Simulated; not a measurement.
# Ta5Sb4, PBE: a self-consistent calculation at fixed positions

Program: an electronic-structure code (development build), plane waves with its own PAW datasets. The cell is strained, with displaced atoms. It was generated, and needn't be a real material.

## Input

Lengths are in Å, energies in eV and positions fractional. Keys for the starting density, mixing and convergence are left out.

```yaml
crystal:
  lattice:
    - [-0.014538, -0.013467, 3.684762]
    - [5.355458, -5.264021, 1.840834]
    - [5.226267, 5.120292, -1.88284]
  atoms:
    - { symbol: Ta, position: [0.01096, 0.990983, 0.980821] }
    - { symbol: Ta, position: [0.340932, 0.045978, 0.66159] }
    - { symbol: Ta, position: [0.316614, 0.301744, 0.029362] }
    - { symbol: Ta, position: [0.722066, 0.960142, 0.352705] }
    - { symbol: Ta, position: [0.667503, 0.711448, 0.943858] }
    - { symbol: Sb, position: [0.082623, 0.204452, 0.361436] }
    - { symbol: Sb, position: [0.327883, 0.643079, 0.271827] }
    - { symbol: Sb, position: [0.945636, 0.753645, 0.675843] }
    - { symbol: Sb, position: [0.731065, 0.346734, 0.748178] }
kpoints:
  mp_grid: { grid: [5, 3, 3], shift: [0.0, 0.5, 0.5] }
magnetization:
  spin_polarized: false
scf:
  occupations: { method: fermi_dirac }
  lower_state_search: "off"
hamiltonian:
  pseudopotentials: { kind: paw }
  xc: pbe
basis:
  ecutwfc: 420
```

## Result

- Free energy: -75597.2989 eV per cell, -8399.6999 eV per atom (its zero depends on the PAW datasets)
- Energy extrapolated to zero smearing: -75597.2258 eV per cell
- Valence electrons: 125
- k-points at the start of the run: 23
- Spin: not polarised

Electrons near each atom are the smooth valence density's integral over a sphere (radii in Å: Ta 1.40, Sb 1.40). The spheres may overlap, only waves up to 11 Å⁻¹ are summed, and the values aren't ionic charges.

| Atom | Electrons |
|---|---|
| Ta 1 | 11.20 |
| Ta 2 | 11.34 |
| Ta 3 | 11.06 |
| Ta 4 | 11.27 |
| Ta 5 | 11.23 |
| Sb 6 | 13.54 |
| Sb 7 | 13.06 |
| Sb 8 | 13.46 |
| Sb 9 | 13.29 |

Long-wave Fourier components of the smooth valence density, as its integral over the cell times exp(-iG·r), in electrons:

| h k l | d, Å | Re | Im |
|---|---|---|---|
| 0 1 0 | 7.508 | 15.2 | 0.53 |
| 0 0 1 | 7.305 | 3.64 | 5.68 |
| 0 1 1 | 5.289 | -8.86 | 0.85 |
| 0 1 -1 | 5.184 | -6.46 | 1.73 |
| 0 2 0 | 3.754 | -16.7 | -4.00 |
| 0 0 2 | 3.652 | -12.3 | 9.29 |
| 1 0 -1 | 3.488 | 12.2 | -2.42 |
| 1 1 -1 | 3.480 | -0.04 | 4.59 |
| 1 1 0 | 3.471 | 0.51 | -1.32 |
| 1 0 0 | 3.464 | 7.40 | -0.24 |
| 0 2 1 | 3.367 | -16.8 | 2.52 |
| 0 2 -1 | 3.312 | 12.8 | 10.2 |
| 0 1 2 | 3.311 | 13.1 | -0.69 |
| 0 1 -2 | 3.259 | 5.38 | -6.64 |

This state isn't known to be the ground state.
